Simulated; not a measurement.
# Li8Cl8O16, r2SCAN: a self-consistent calculation at fixed positions

Program: an electronic-structure code (development build), plane waves with its own PAW datasets. The cell is a slab in vacuum. It was generated, and needn't be a real material.

## Input

Lengths are in Å, energies in eV and positions fractional. Keys for the starting density, mixing and convergence are left out.

```yaml
crystal:
  lattice:
    - [10.266374, 0.0, 0.0]
    - [-0.032203, 4.782068, 0.0]
    - [0.0, 0.0, 25.57800915]
  atoms:
    - { symbol: Li, position: [0.243361, 0.234707, 0.38833951] }
    - { symbol: Li, position: [0.252574, 0.256669, 0.57431687] }
    - { symbol: Li, position: [0.749006, 0.741015, 0.48038152] }
    - { symbol: Li, position: [0.745323, 0.753422, 0.66755178] }
    - { symbol: Li, position: [0.253539, 0.741717, 0.48305314] }
    - { symbol: Li, position: [0.252891, 0.745708, 0.66517336] }
    - { symbol: Li, position: [0.751443, 0.251661, 0.38690911] }
    - { symbol: Li, position: [0.752688, 0.243542, 0.57252752] }
    - { symbol: Cl, position: [0.071315, 0.754984, 0.39005171] }
    - { symbol: Cl, position: [0.066306, 0.748819, 0.57649402] }
    - { symbol: Cl, position: [0.575674, 0.739096, 0.39035564] }
    - { symbol: Cl, position: [0.570143, 0.74643, 0.57414914] }
    - { symbol: Cl, position: [0.42879, 0.251142, 0.48191794] }
    - { symbol: Cl, position: [0.433921, 0.251775, 0.66768328] }
    - { symbol: Cl, position: [0.932931, 0.251669, 0.48268816] }
    - { symbol: Cl, position: [0.93584, 0.254945, 0.66735654] }
    - { symbol: O, position: [0.151869, 0.573014, 0.35579569] }
    - { symbol: O, position: [0.162519, 0.566342, 0.53792665] }
    - { symbol: O, position: [0.653545, 0.927122, 0.35369167] }
    - { symbol: O, position: [0.666658, 0.93037, 0.53610375] }
    - { symbol: O, position: [0.152181, 0.934144, 0.42315039] }
    - { symbol: O, position: [0.161124, 0.938494, 0.60956251] }
    - { symbol: O, position: [0.659591, 0.557344, 0.42441575] }
    - { symbol: O, position: [0.647808, 0.548911, 0.60687076] }
    - { symbol: O, position: [0.347718, 0.063811, 0.33231672] }
    - { symbol: O, position: [0.34339, 0.060237, 0.51691332] }
    - { symbol: O, position: [0.84497, 0.44406, 0.33319697] }
    - { symbol: O, position: [0.847448, 0.434961, 0.52011496] }
    - { symbol: O, position: [0.337358, 0.427367, 0.44596582] }
    - { symbol: O, position: [0.338418, 0.424772, 0.62982239] }
    - { symbol: O, position: [0.852571, 0.072625, 0.44583834] }
    - { symbol: O, position: [0.836652, 0.05446, 0.63130849] }
kpoints:
  mp_grid: { grid: [2, 4, 1], shift: [0.5, 0.0, 0.0] }
magnetization:
  spin_polarized: false
scf:
  occupations: { method: fermi_dirac }
  lower_state_search: "off"
hamiltonian:
  pseudopotentials: { kind: paw }
  xc: r2scan
efield:
  axis: 3
  dipole_correction: true
  amplitude: 0.195
basis:
  ecutwfc: 500
```

## Result

- Free energy: -19379.7288 eV per cell, -605.6165 eV per atom (its zero depends on the PAW datasets)
- Energy extrapolated to zero smearing: -19379.3860 eV per cell
- Valence electrons: 176
- k-points at the start of the run: 4
- Spin: not polarised

Electrons near each atom are the smooth valence density's integral over a sphere (radii in Å: Li 1.40, Cl 1.28, O 0.95). The spheres may overlap, only waves up to 11 Å⁻¹ are summed, and the values aren't ionic charges.

| Atom | Electrons |
|---|---|
| Li 1 | 3.43 |
| Li 2 | 3.66 |
| Li 3 | 3.50 |
| Li 4 | 2.72 |
| Li 5 | 3.52 |
| Li 6 | 2.85 |
| Li 7 | 3.42 |
| Li 8 | 3.61 |
| Cl 9 | 8.05 |
| Cl 10 | 7.10 |
| Cl 11 | 7.72 |
| Cl 12 | 7.44 |
| Cl 13 | 7.47 |
| Cl 14 | 6.63 |
| Cl 15 | 7.58 |
| Cl 16 | 6.47 |
| O 17 | 5.83 |
| O 18 | 5.72 |
| O 19 | 5.76 |
| O 20 | 5.74 |
| O 21 | 5.97 |
| O 22 | 5.81 |
| O 23 | 5.90 |
| O 24 | 5.92 |
| O 25 | 5.23 |
| O 26 | 5.85 |
| O 27 | 5.25 |
| O 28 | 5.82 |
| O 29 | 5.82 |
| O 30 | 5.78 |
| O 31 | 5.88 |
| O 32 | 5.70 |

Long-wave Fourier components of the smooth valence density, as its integral over the cell times exp(-iG·r), in electrons:

| h k l | d, Å | Re | Im |
|---|---|---|---|
| 0 0 1 | 25.578 | -138 | 2.05 |
| 0 0 2 | 12.789 | 54.3 | -1.78 |
| 1 0 0 | 10.266 | 0.62 | -0.25 |
| 1 0 1 | 9.527 | -0.24 | -0.12 |
| 1 0 -1 | 9.527 | -0.98 | 0.63 |
| 0 0 3 | 8.526 | 16.3 | 0.05 |
| 1 0 2 | 8.006 | 0.08 | 0.52 |
| 1 0 -2 | 8.006 | 0.90 | -0.93 |
| 1 0 3 | 6.559 | -0.14 | -0.91 |
| 1 0 -3 | 6.559 | -0.12 | 0.89 |
| 0 0 4 | 6.394 | -35.4 | 0.63 |
| 1 0 4 | 5.428 | 0.34 | 1.04 |
| 1 0 -4 | 5.428 | -1.06 | -0.38 |
| 2 0 0 | 5.133 | -24.8 | 0.45 |

This state isn't known to be the ground state.
